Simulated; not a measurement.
# Hf2Co4, r2SCAN: a self-consistent calculation at fixed positions

Program: an electronic-structure code (development build), plane waves with its own PAW datasets. The cell is strained, with displaced atoms. It was generated, and needn't be a real material.

## Input

Lengths are in Å, energies in eV and positions fractional. Keys for the starting density, mixing and convergence are left out.

```yaml
crystal:
  lattice:
    - [-0.016182, 3.297016, 3.351056]
    - [3.306942, 0.012811, 3.322063]
    - [3.328841, 3.289922, -0.009087]
  atoms:
    - { symbol: Hf, position: [0.991008, 0.010392, 0.966926] }
    - { symbol: Hf, position: [0.21734, 0.207252, 0.283967] }
    - { symbol: Co, position: [0.611775, 0.597411, 0.683234] }
    - { symbol: Co, position: [0.125246, 0.638909, 0.635367] }
    - { symbol: Co, position: [0.604099, 0.606134, 0.175448] }
    - { symbol: Co, position: [0.6109, 0.143436, 0.636915] }
kpoints:
  mp_grid: { grid: [5, 5, 5], shift: [0.0, 0.5, 0.0] }
magnetization:
  spin_polarized: false
scf:
  occupations: { method: gaussian, width: 0.0994 }
  lower_state_search: "off"
hamiltonian:
  pseudopotentials: { kind: paw }
  xc: r2scan
basis:
  ecutwfc: 500
```

## Result

- Free energy: -51992.0602 eV per cell, -8665.3434 eV per atom (its zero depends on the PAW datasets)
- Energy extrapolated to zero smearing: -51992.0424 eV per cell
- Valence electrons: 120
- k-points at the start of the run: 63
- Spin: not polarised

Electrons near each atom are the smooth valence density's integral over a sphere (radii in Å: Hf 1.40, Co 1.39). The spheres may overlap, only waves up to 11 Å⁻¹ are summed, and the values aren't ionic charges.

| Atom | Electrons |
|---|---|
| Hf 1 | 24.44 |
| Hf 2 | 24.43 |
| Co 3 | 17.46 |
| Co 4 | 17.53 |
| Co 5 | 17.49 |
| Co 6 | 17.57 |

Long-wave Fourier components of the smooth valence density, as its integral over the cell times exp(-iG·r), in electrons:

| h k l | d, Å | Re | Im |
|---|---|---|---|
| 1 0 0 | 3.851 | 1.33 | -1.75 |
| 0 0 1 | 3.840 | -2.49 | 6.16 |
| 1 1 1 | 3.826 | -7.46 | 5.68 |
| 0 1 0 | 3.807 | 2.40 | -4.03 |
| 1 1 0 | 3.341 | 10.3 | -7.90 |
| 0 1 1 | 3.326 | 0.41 | 1.52 |
| 1 0 1 | 3.287 | -0.85 | 5.27 |
| 1 0 -1 | 2.371 | 27.3 | 4.78 |
| 2 1 1 | 2.350 | 26.8 | 12.6 |
| 1 2 1 | 2.344 | 26.5 | 8.74 |
| 1 1 2 | 2.340 | 28.9 | 11.1 |
| 0 1 -1 | 2.336 | 25.8 | 3.94 |
| 1 -1 0 | 2.336 | 28.6 | -3.16 |
| 2 1 0 | 2.020 | 13.6 | 26.7 |

This state isn't known to be the ground state.
